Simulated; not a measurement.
# Lu2Co4, r2SCAN: a self-consistent calculation at fixed positions

Program: an electronic-structure code (development build), plane waves with its own PAW datasets. The cell is a slab in vacuum. It was generated, and needn't be a real material.

## Input

Lengths are in Å, energies in eV and positions fractional. Keys for the starting density, mixing and convergence are left out.

```yaml
crystal:
  lattice:
    - [5.022882, 0.0, 0.0]
    - [2.495157, -4.329005, 0.0]
    - [0.0, 0.0, 19.59618094]
  atoms:
    - { symbol: Lu, position: [0.194721, 0.181129, 0.51297464] }
    - { symbol: Lu, position: [0.528818, 0.50892, 0.56624201] }
    - { symbol: Co, position: [0.678944, 0.685609, 0.43673199] }
    - { symbol: Co, position: [0.174088, 0.693944, 0.43630592] }
    - { symbol: Co, position: [0.689463, 0.192593, 0.43375799] }
    - { symbol: Co, position: [0.862368, 0.844604, 0.54048878] }
kpoints:
  mp_grid: { grid: [4, 4, 1], shift: [0.5, 0.0, 0.0] }
magnetization:
  spin_polarized: false
scf:
  occupations: { method: fermi_dirac }
  lower_state_search: "off"
hamiltonian:
  pseudopotentials: { kind: paw }
  xc: r2scan
efield:
  axis: 3
  dipole_correction: true
basis:
  ecutwfc: 500
```

## Result

- Free energy: -50007.0891 eV per cell, -8334.5148 eV per atom (its zero depends on the PAW datasets)
- Energy extrapolated to zero smearing: -50006.8792 eV per cell
- Valence electrons: 118
- k-points at the start of the run: 8
- Spin: not polarised

Electrons near each atom are the smooth valence density's integral over a sphere (radii in Å: Lu 1.40, Co 1.39). The spheres may overlap, only waves up to 11 Å⁻¹ are summed, and the values aren't ionic charges.

| Atom | Electrons |
|---|---|
| Lu 1 | 22.90 |
| Lu 2 | 22.85 |
| Co 3 | 16.56 |
| Co 4 | 16.56 |
| Co 5 | 16.52 |
| Co 6 | 16.60 |

Long-wave Fourier components of the smooth valence density, as the integral over the cell of the density times exp(-iG·r), in electrons:

| h k l | d, Å | Re | Im |
|---|---|---|---|
| 0 0 1 | 19.596 | -110 | -3.70 |
| 0 0 2 | 9.798 | 88.1 | 6.19 |
| 0 0 3 | 6.532 | -57.4 | -6.53 |
| 0 0 4 | 4.899 | 24.2 | 4.29 |
| 1 0 0 | 4.352 | -8.44 | 9.35 |
| 1 1 0 | 4.338 | 12.2 | 4.65 |
| 0 1 0 | 4.329 | -9.04 | 8.20 |
| 1 0 1 | 4.248 | 9.38 | -10.5 |
| 1 0 -1 | 4.248 | 3.93 | -4.60 |
| 1 1 1 | 4.235 | -6.42 | -2.54 |
| 1 1 -1 | 4.235 | -13.1 | -5.07 |
| 0 1 1 | 4.227 | 10.1 | -10.0 |
| 0 1 -1 | 4.227 | 4.29 | -3.60 |
| 1 0 2 | 3.977 | -6.60 | 7.64 |

This state isn't known to be the ground state. Spin polarisation was switched off, and a magnetic state may lie much lower.
